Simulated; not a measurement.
# Cu2GeLu, r2SCAN: a self-consistent calculation at fixed positions

Program: an electronic-structure code (development build), plane waves with its own PAW datasets. The cell is a known structure type with other elements put in, then strained and with its atoms displaced. It was generated, and needn't be a real material.

## Input

Lengths are in Å, energies in eV and positions fractional. Keys for the starting density, mixing and convergence are left out.

```yaml
crystal:
  lattice:
    - [-0.027728, 3.058499, 2.952213]
    - [3.098229, -0.161193, 3.085679]
    - [3.069955, 3.163691, -0.13292]
  atoms:
    - { symbol: Cu, position: [0.247576, 0.251587, 0.25168] }
    - { symbol: Cu, position: [0.751275, 0.756931, 0.761296] }
    - { symbol: Ge, position: [0.99742, 0.016424, 0.986305] }
    - { symbol: Lu, position: [0.504586, 0.50146, 0.500925] }
kpoints:
  mp_grid: { grid: [5, 5, 5], shift: [0.0, 0.5, 0.5] }
magnetization:
  spin_polarized: false
scf:
  occupations: { method: gaussian, width: 0.0115 }
  lower_state_search: "off"
hamiltonian:
  pseudopotentials: { kind: paw }
  xc: r2scan
basis:
  ecutwfc: 500
```

## Result

- Free energy: -32310.0285 eV per cell, -8077.5071 eV per atom (its zero depends on the PAW datasets)
- Energy extrapolated to zero smearing: -32310.0284 eV per cell
- Valence electrons: 77
- k-points at the start of the run: 63
- Spin: not polarised

Electrons near each atom are the smooth valence density's integral over a sphere (radii in Å: Cu 1.40, Ge 1.40, Lu 1.40). The spheres may overlap, only waves up to 11 Å⁻¹ are summed, and the values aren't ionic charges.

| Atom | Electrons |
|---|---|
| Cu 1 | 18.76 |
| Cu 2 | 18.75 |
| Ge 3 | 13.03 |
| Lu 4 | 23.15 |

Long-wave Fourier components of the smooth valence density, as its integral over the cell times exp(-iG·r), in electrons:

| h k l | d, Å | Re | Im |
|---|---|---|---|
| 0 1 0 | 3.728 | -7.96 | -0.95 |
| 0 0 1 | 3.684 | -7.46 | 1.00 |
| 1 0 0 | 3.524 | -7.81 | 0.71 |
| 1 1 1 | 3.483 | -9.92 | 0.92 |
| 1 0 1 | 3.183 | -2.18 | 1.51 |
| 0 1 1 | 3.098 | -2.17 | 1.57 |
| 1 1 0 | 3.077 | -2.29 | -0.83 |
| 0 1 -1 | 2.312 | 47.6 | -1.22 |
| 1 -1 0 | 2.240 | 46.6 | 1.43 |
| 1 1 2 | 2.200 | 45.7 | -2.56 |
| 1 0 -1 | 2.184 | 45.6 | 0.23 |
| 1 2 1 | 2.182 | 45.4 | -3.73 |
| 2 1 1 | 2.124 | 44.5 | -2.28 |
| 1 -1 1 | 1.965 | -4.76 | 1.77 |

This state isn't known to be the ground state.
